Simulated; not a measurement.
# Cu2O6C2H4, r2SCAN: a self-consistent calculation at fixed positions

Program: an electronic-structure code (development build), plane waves with its own PAW datasets. The cell is strained, with displaced atoms. It was generated, and needn't be a real material.

## Input

Lengths are in Å, energies in eV and positions fractional. Keys for the starting density, mixing and convergence are left out.

```yaml
crystal:
  lattice:
    - [3.365942, -0.007944, 0.004265]
    - [-0.014482, 6.163582, 0.016311]
    - [-1.52251, 0.023095, 7.278886]
  atoms:
    - { symbol: Cu, position: [0.499924, 0.499288, 0.499065] }
    - { symbol: Cu, position: [0.50138, 0.997748, 0.499837] }
    - { symbol: O, position: [0.110296, 0.749302, 0.439101] }
    - { symbol: O, position: [0.890522, 0.24741, 0.55986] }
    - { symbol: O, position: [0.419488, 0.442163, 0.226405] }
    - { symbol: O, position: [0.583789, 0.941852, 0.773746] }
    - { symbol: O, position: [0.579952, 0.554346, 0.772827] }
    - { symbol: O, position: [0.428544, 0.054697, 0.226352] }
    - { symbol: C, position: [0.414913, 0.250207, 0.149742] }
    - { symbol: C, position: [0.588366, 0.75294, 0.851591] }
    - { symbol: H, position: [0.398699, 0.247804, 0.006585] }
    - { symbol: H, position: [0.603967, 0.748913, 0.996634] }
    - { symbol: H, position: [0.047405, 0.747711, 0.316591] }
    - { symbol: H, position: [0.947563, 0.249081, 0.683267] }
kpoints:
  mp_grid: { grid: [6, 3, 3], shift: [0.0, 0.5, 0.0] }
magnetization:
  spin_polarized: false
scf:
  occupations: { method: fermi_dirac }
  lower_state_search: "off"
hamiltonian:
  pseudopotentials: { kind: paw }
  xc: r2scan
basis:
  ecutwfc: 500
```

## Result

- Free energy: -17236.1207 eV per cell, -1231.1515 eV per atom (its zero depends on the PAW datasets)
- Energy extrapolated to zero smearing: -17235.9963 eV per cell
- Valence electrons: 86
- k-points at the start of the run: 28
- Spin: not polarised

Electrons near each atom are the smooth valence density's integral over a sphere (radii in Å: Cu 1.40, O 0.95, C 1.06, H 0.66). The spheres may overlap, only waves up to 11 Å⁻¹ are summed, and the values aren't ionic charges.

| Atom | Electrons |
|---|---|
| Cu 1 | 18.56 |
| Cu 2 | 18.59 |
| O 3 | 5.91 |
| O 4 | 5.90 |
| O 5 | 5.86 |
| O 6 | 5.89 |
| O 7 | 5.80 |
| O 8 | 5.85 |
| C 9 | 5.10 |
| C 10 | 5.05 |
| H 11 | 0.92 |
| H 12 | 0.90 |
| H 13 | 1.28 |
| H 14 | 1.26 |

Long-wave Fourier components of the smooth valence density, as its integral over the cell times exp(-iG·r), in electrons:

| h k l | d, Å | Re | Im |
|---|---|---|---|
| 0 0 1 | 7.281 | -37.9 | -0.19 |
| 0 1 0 | 6.163 | 0.10 | 0.17 |
| 0 1 1 | 4.717 | -6.84 | -0.07 |
| 0 1 -1 | 4.692 | 6.83 | -0.21 |
| 0 0 2 | 3.640 | 18.9 | 0.21 |
| 1 0 0 | 3.296 | -43.2 | 0.47 |
| 1 0 -1 | 3.262 | 30.0 | -0.33 |
| 0 1 2 | 3.142 | -13.2 | -0.03 |
| 0 1 -2 | 3.127 | 13.3 | 0.29 |
| 0 2 0 | 3.082 | 27.4 | 0.69 |
| 1 -1 0 | 2.910 | -0.23 | 0.53 |
| 1 1 0 | 2.902 | 0.12 | 0.41 |
| 1 -1 -1 | 2.890 | 18.8 | -0.58 |
| 1 1 -1 | 2.876 | -19.1 | 0.03 |

This state isn't known to be the ground state.
